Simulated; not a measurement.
# Ge2La2Co2, r2SCAN: a self-consistent calculation at fixed positions

Program: an electronic-structure code (development build), plane waves with its own PAW datasets. The cell is a known structure type with other elements put in, at an estimated volume. It was generated, and needn't be a real material.

## Input

Lengths are in Å, energies in eV and positions fractional. Keys for the starting density, mixing and convergence are left out.

```yaml
crystal:
  lattice:
    - [4.239189, 0.0, 0.0]
    - [0.0, 4.239189, 0.0]
    - [0.0, 0.0, 6.94756]
  atoms:
    - { symbol: Ge, position: [0.0, 0.5, 0.81] }
    - { symbol: Ge, position: [0.5, 0.0, 0.19] }
    - { symbol: La, position: [0.0, 0.5, 0.31] }
    - { symbol: La, position: [0.5, 0.0, 0.69] }
    - { symbol: Co, position: [0.0, 0.0, 0.0] }
    - { symbol: Co, position: [0.5, 0.5, 0.0] }
kpoints:
  mp_grid: { grid: [4, 4, 3], shift: [0.5, 0.5, 0.0] }
magnetization:
  spin_polarized: false
scf:
  occupations: { method: fermi_dirac }
  lower_state_search: "off"
hamiltonian:
  pseudopotentials: { kind: paw }
  xc: r2scan
basis:
  ecutwfc: 500
```

## Result

- Free energy: -31401.4529 eV per cell, -5233.5755 eV per atom (its zero depends on the PAW datasets)
- Energy extrapolated to zero smearing: -31401.3729 eV per cell
- Valence electrons: 84
- k-points at the start of the run: 6
- Spin: not polarised

Electrons near each atom are the smooth valence density's integral over a sphere (radii in Å: Ge 1.40, La 1.40, Co 1.39). The spheres may overlap, only waves up to 11 Å⁻¹ are summed, and the values aren't ionic charges.

| Atom | Electrons |
|---|---|
| Ge 1 | 13.22 |
| Ge 2 | 13.22 |
| La 3 | 8.30 |
| La 4 | 8.30 |
| Co 5 | 16.78 |
| Co 6 | 16.78 |

Long-wave Fourier components of the smooth valence density, as its integral over the cell times exp(-iG·r), in electrons:

| h k l | d, Å | Re | Im |
|---|---|---|---|
| 0 0 1 | 6.948 | 35.1 | 0.00 |
| 0 1 1 | 3.619 | 0.00 | -10.1 |
| 0 1 -1 | 3.619 | 0.00 | 10.1 |
| 1 0 1 | 3.619 | 0.00 | 10.1 |
| 1 0 -1 | 3.619 | 0.00 | -10.1 |
| 0 0 2 | 3.474 | 3.99 | 0.00 |
| 1 1 0 | 2.998 | -2.04 | 0.00 |
| 1 -1 0 | 2.998 | -2.04 | 0.00 |
| 1 1 1 | 2.752 | 20.0 | 0.00 |
| 1 1 -1 | 2.752 | 20.0 | 0.00 |
| 1 -1 1 | 2.752 | 20.0 | 0.00 |
| 1 -1 -1 | 2.752 | 20.0 | 0.00 |
| 0 1 2 | 2.687 | 0.00 | -16.7 |
| 0 1 -2 | 2.687 | 0.00 | 16.7 |

This state isn't known to be the ground state.
